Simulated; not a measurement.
# PbO3Mn, a composed functional: a self-consistent calculation at fixed positions

Program: an electronic-structure code (development build), plane waves with its own PAW datasets. The cell is a known structure type with other elements put in, at an estimated volume. It was generated, and needn't be a real material.

## Input

Lengths are in Å, energies in eV and positions fractional. Keys for the starting density, mixing and convergence are left out.

```yaml
crystal:
  lattice:
    - [2.86752448, 2.8709327, 0.0]
    - [2.86752448, -2.8709327, 0.0]
    - [0.0, 0.0, -4.02524478]
  atoms:
    - { symbol: Pb, position: [0.0, 0.0, 0.0], spin: 0.0 }
    - { symbol: O, position: [0.482, 0.038, 0.5], spin: 0.0 }
    - { symbol: O, position: [0.962, 0.518, 0.5], spin: 0.0 }
    - { symbol: O, position: [0.48, 0.52, 0.0], spin: 0.0 }
    - { symbol: Mn, position: [0.469, 0.531, 0.5], spin: 4.5 }
kpoints:
  mp_grid: { grid: [3, 3, 3], shift: [0, 0, 0] }
magnetization:
  spin_polarized: true
scf:
  occupations: { method: fermi_dirac }
hamiltonian:
  pseudopotentials: { kind: paw }
  xc:
    exchange: pbe
    correlation: pbe
    exx: { coeff: 0.351, omega: 0.127 }
basis:
  ecutwfc: 420
```

## Result

The hybrid ran on the mesh above. Its free energy and density were then corrected to a 5×5×5 mesh, by adding the change that a PBE run showed between the two meshes.

- Free energy: -17508.3987 eV per cell, -3501.6797 eV per atom (its zero depends on the PAW datasets)
- Valence electrons: 47
- Spin: collinear
- Total spin moment of the cell: about 3.9 μB

Electrons near each atom are the smooth valence density's integral over a sphere (radii in Å: Pb 1.40, O 0.95, Mn 1.40). The spheres may overlap, only waves up to 11 Å⁻¹ are summed, and the values aren't ionic charges. The spin moments are the program's own, from other spheres that don't overlap.

| Atom | Electrons | Spin moment, μB |
|---|---|---|
| Pb 1 | 11.70 | -0.01 |
| O 2 | 5.59 | 0.20 |
| O 3 | 5.63 | -0.14 |
| O 4 | 5.61 | 0.19 |
| Mn 5 | 14.66 | 3.29 |

Long-wave Fourier components of the smooth valence density, as the integral over the cell of the density times exp(-iG·r), in electrons:

| h k l | d, Å | Re | Im |
|---|---|---|---|
| 0 1 0 | 4.058 | -7.33 | 2.27 |
| 1 0 0 | 4.058 | -7.16 | -2.24 |
| 0 0 1 | 4.025 | -7.46 | 0.00 |
| 1 -1 0 | 2.871 | 12.2 | 1.82 |
| 1 1 0 | 2.868 | 12.6 | -0.01 |
| 0 1 1 | 2.858 | 12.5 | -0.82 |
| 0 1 -1 | 2.858 | 12.5 | -0.82 |
| 1 0 1 | 2.858 | 12.5 | 0.81 |
| 1 0 -1 | 2.858 | 12.5 | 0.81 |
| 1 -1 1 | 2.337 | 7.99 | 0.17 |
| 1 -1 -1 | 2.337 | 7.99 | 0.17 |
| 1 1 1 | 2.336 | 7.84 | 0.00 |
| 1 1 -1 | 2.336 | 7.84 | 0.00 |
| 0 2 0 | 2.029 | 20.1 | -5.74 |

This state isn't known to be the ground state. The atoms' spin moments are those before the correction to the finer mesh.
